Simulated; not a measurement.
# F6NaSn, r2SCAN with spin-orbit coupling: a self-consistent calculation at fixed positions

Program: an electronic-structure code (development build), plane waves with its own PAW datasets. The cell is a known structure type with other elements put in, then strained and with its atoms displaced. It was generated, and needn't be a real material.

## Input

Lengths are in Å, energies in eV and positions fractional. Keys for the starting density, mixing and convergence are left out.

```yaml
crystal:
  lattice:
    - [5.383543, 0.006462, -0.039579]
    - [-2.686175, 4.737324, -0.134982]
    - [-2.725112, 1.417987, 4.860949]
  atoms:
    - { symbol: F, position: [0.456509, 0.998609, 0.255216] }
    - { symbol: F, position: [0.017323, 0.178173, 0.252776] }
    - { symbol: F, position: [0.809066, 0.598253, 0.240077] }
    - { symbol: F, position: [0.577845, 0.02097, 0.757538] }
    - { symbol: F, position: [0.976365, 0.812129, 0.77012] }
    - { symbol: F, position: [0.227436, 0.435972, 0.766709] }
    - { symbol: Na, position: [0.501035, 0.486636, 0.510939] }
    - { symbol: Sn, position: [0.018863, 0.006802, 0.001268] }
kpoints:
  mp_grid: { grid: [4, 4, 4], shift: [0.5, 0.5, 0.5] }
magnetization:
  noncollinear: true
  spin_orbit: true
scf:
  occupations: { method: fermi_dirac }
hamiltonian:
  pseudopotentials: { kind: paw_fr }
  xc: r2scan
basis:
  ecutwfc: 500
```

## Result

- Free energy: -12375.5876 eV per cell, -1546.9484 eV per atom (its zero depends on the PAW datasets)
- Energy extrapolated to zero smearing: -12375.4489 eV per cell
- Valence electrons: 65
- k-points at the start of the run: 32
- Spin: spinor wavefunctions, with every site's spin moment under 0.01 μB

Electrons near each atom are the smooth valence density's integral over a sphere (radii in Å: F 0.96, Na 1.40, Sn 1.40). The spheres may overlap, only waves up to 11 Å⁻¹ are summed, and the values aren't ionic charges.

| Atom | Electrons |
|---|---|
| F 1 | 6.61 |
| F 2 | 6.65 |
| F 3 | 6.61 |
| F 4 | 6.61 |
| F 5 | 6.73 |
| F 6 | 6.60 |
| Na 7 | 8.18 |
| Sn 8 | 12.35 |

Long-wave Fourier components of the smooth valence density, as its integral over the cell times exp(-iG·r), in electrons:

| h k l | d, Å | Re | Im |
|---|---|---|---|
| 0 0 1 | 4.885 | 4.80 | 0.39 |
| 0 1 0 | 4.592 | 9.58 | -0.49 |
| 1 -1 -1 | 4.430 | 8.42 | -1.01 |
| 1 0 0 | 4.404 | 6.62 | 0.00 |
| 1 0 -1 | 4.028 | 12.0 | 0.38 |
| 1 -1 0 | 3.977 | 14.6 | -0.94 |
| 0 1 1 | 3.863 | 11.7 | -0.65 |
| 0 1 -1 | 2.993 | 17.9 | 2.33 |
| 1 -1 -2 | 2.857 | 16.9 | -0.70 |
| 1 0 1 | 2.825 | 19.6 | -2.21 |
| 1 1 0 | 2.724 | 0.54 | 2.63 |
| 1 -2 -1 | 2.720 | -0.69 | -1.95 |
| 2 -1 -1 | 2.692 | 0.40 | -1.51 |
| 1 0 -2 | 2.536 | -3.58 | -3.06 |

A later search on this cell and these settings reached a lower state, so the state above isn't the ground state.
